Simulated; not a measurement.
# O4N2Na2, r2SCAN: a self-consistent calculation at fixed positions

Program: an electronic-structure code (development build), plane waves with its own PAW datasets. The cell is disordered. It was generated, and needn't be a real material.

## Input

Lengths are in Å, energies in eV and positions fractional. Keys for the starting density, mixing and convergence are left out.

```yaml
crystal:
  lattice:
    - [5.253682, -0.414916, -0.133107]
    - [0.667231, 4.745333, 0.727634]
    - [0.582602, 0.485077, 5.081415]
  atoms:
    - { symbol: O, position: [0.034751, 0.249562, 0.458011] }
    - { symbol: O, position: [0.004575, 0.83284, 0.622837] }
    - { symbol: O, position: [0.764914, 0.518262, 0.783509] }
    - { symbol: O, position: [0.358589, 0.01238, 0.463385] }
    - { symbol: "N", position: [0.683753, 0.090487, 0.613776] }
    - { symbol: "N", position: [0.272064, 0.550683, 0.497425] }
    - { symbol: Na, position: [0.230815, 0.115952, 0.95043] }
    - { symbol: Na, position: [0.732927, 0.704927, 0.240949] }
kpoints:
  mp_grid: { grid: [4, 4, 4], shift: [0.5, 0.0, 0.5] }
magnetization:
  spin_polarized: false
scf:
  occupations: { method: fermi_dirac }
  lower_state_search: "off"
hamiltonian:
  pseudopotentials: { kind: paw }
  xc: r2scan
basis:
  ecutwfc: 500
```

## Result

- Free energy: -5998.9756 eV per cell, -749.8719 eV per atom (its zero depends on the PAW datasets)
- Energy extrapolated to zero smearing: -5998.8930 eV per cell
- Valence electrons: 52
- k-points at the start of the run: 32
- Spin: not polarised

Electrons near each atom are the smooth valence density's integral over a sphere (radii in Å: O 0.95, N 1.02, Na 1.40). The spheres may overlap, only waves up to 11 Å⁻¹ are summed, and the values aren't ionic charges.

| Atom | Electrons |
|---|---|
| O 1 | 5.25 |
| O 2 | 5.22 |
| O 3 | 5.25 |
| O 4 | 5.27 |
| N 5 | 4.10 |
| N 6 | 4.12 |
| Na 7 | 8.12 |
| Na 8 | 8.13 |

Long-wave Fourier components of the smooth valence density, as the integral over the cell of the density times exp(-iG·r), in electrons:

| h k l | d, Å | Re | Im |
|---|---|---|---|
| 1 0 0 | 5.251 | 5.46 | -0.40 |
| 0 0 1 | 4.954 | -12.7 | 3.82 |
| 0 1 0 | 4.681 | 5.49 | 0.76 |
| 0 1 1 | 3.936 | 3.44 | -0.18 |
| 1 0 1 | 3.733 | -1.27 | 3.89 |
| 1 1 0 | 3.561 | -11.3 | -10.6 |
| 1 0 -1 | 3.486 | -3.65 | -2.75 |
| 1 -1 0 | 3.432 | 9.13 | -8.49 |
| 1 1 1 | 3.288 | -7.08 | -0.15 |
| 0 1 -1 | 3.040 | -5.63 | -3.10 |
| 1 -1 -1 | 3.028 | 1.46 | -2.69 |
| 1 -1 1 | 2.652 | 12.8 | -11.4 |
| 2 0 0 | 2.626 | -14.1 | -1.39 |
| 1 1 -1 | 2.611 | -0.82 | -12.7 |

This state isn't known to be the ground state.
